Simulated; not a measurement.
# C2Se4, r2SCAN: a self-consistent calculation at fixed positions

Program: an electronic-structure code (development build), plane waves with its own PAW datasets. The cell is a known structure type with other elements put in, then strained and with its atoms displaced. It was generated, and needn't be a real material.

## Input

Lengths are in Å, energies in eV and positions fractional. Keys for the starting density, mixing and convergence are left out.

```yaml
crystal:
  lattice:
    - [1.638093, 2.862285, -0.013233]
    - [-1.642678, 2.864932, -0.009036]
    - [-0.016498, -0.050537, 12.93157]
  atoms:
    - { symbol: C, position: [0.359362, 0.318375, 0.230985] }
    - { symbol: C, position: [0.715528, 0.654414, 0.736862] }
    - { symbol: Se, position: [0.377368, 0.323864, 0.620738] }
    - { symbol: Se, position: [0.623711, 0.708075, 0.126156] }
    - { symbol: Se, position: [0.320684, 0.348959, 0.882861] }
    - { symbol: Se, position: [0.697688, 0.669024, 0.383374] }
kpoints:
  mp_grid: { grid: [6, 6, 2], shift: [0.5, 0.5, 0.0] }
magnetization:
  spin_polarized: false
scf:
  occupations: { method: fermi_dirac }
  lower_state_search: "off"
hamiltonian:
  pseudopotentials: { kind: paw }
  xc: r2scan
basis:
  ecutwfc: 500
```

## Result

- Free energy: -22404.5917 eV per cell, -3734.0986 eV per atom (its zero depends on the PAW datasets)
- Energy extrapolated to zero smearing: -22404.5067 eV per cell
- Valence electrons: 72
- k-points at the start of the run: 36
- Spin: not polarised

Electrons near each atom are the smooth valence density's integral over a sphere (radii in Å: C 1.06, Se 1.40). The spheres may overlap, only waves up to 11 Å⁻¹ are summed, and the values aren't ionic charges.

| Atom | Electrons |
|---|---|
| C 1 | 3.19 |
| C 2 | 3.12 |
| Se 3 | 14.71 |
| Se 4 | 14.80 |
| Se 5 | 14.60 |
| Se 6 | 14.57 |

Long-wave Fourier components of the smooth valence density, as its integral over the cell times exp(-iG·r), in electrons:

| h k l | d, Å | Re | Im |
|---|---|---|---|
| 0 0 1 | 12.931 | -0.27 | -0.32 |
| 0 0 2 | 6.466 | -3.32 | -1.44 |
| 0 0 3 | 4.310 | -1.35 | 0.74 |
| 0 0 4 | 3.233 | -40.2 | 5.53 |
| 1 1 0 | 2.864 | -22.7 | 2.60 |
| 0 1 0 | 2.849 | -20.6 | 1.23 |
| 1 0 0 | 2.845 | -24.4 | 0.88 |
| 1 1 -1 | 2.800 | 21.2 | -3.01 |
| 1 1 1 | 2.791 | -20.9 | 1.53 |
| 0 1 -1 | 2.783 | -20.8 | 2.63 |
| 1 0 -1 | 2.782 | -20.0 | -4.38 |
| 0 1 1 | 2.781 | 22.3 | -1.71 |
| 1 0 1 | 2.775 | 18.6 | -3.99 |
| 1 1 -2 | 2.626 | 1.08 | 3.45 |

This state isn't known to be the ground state.
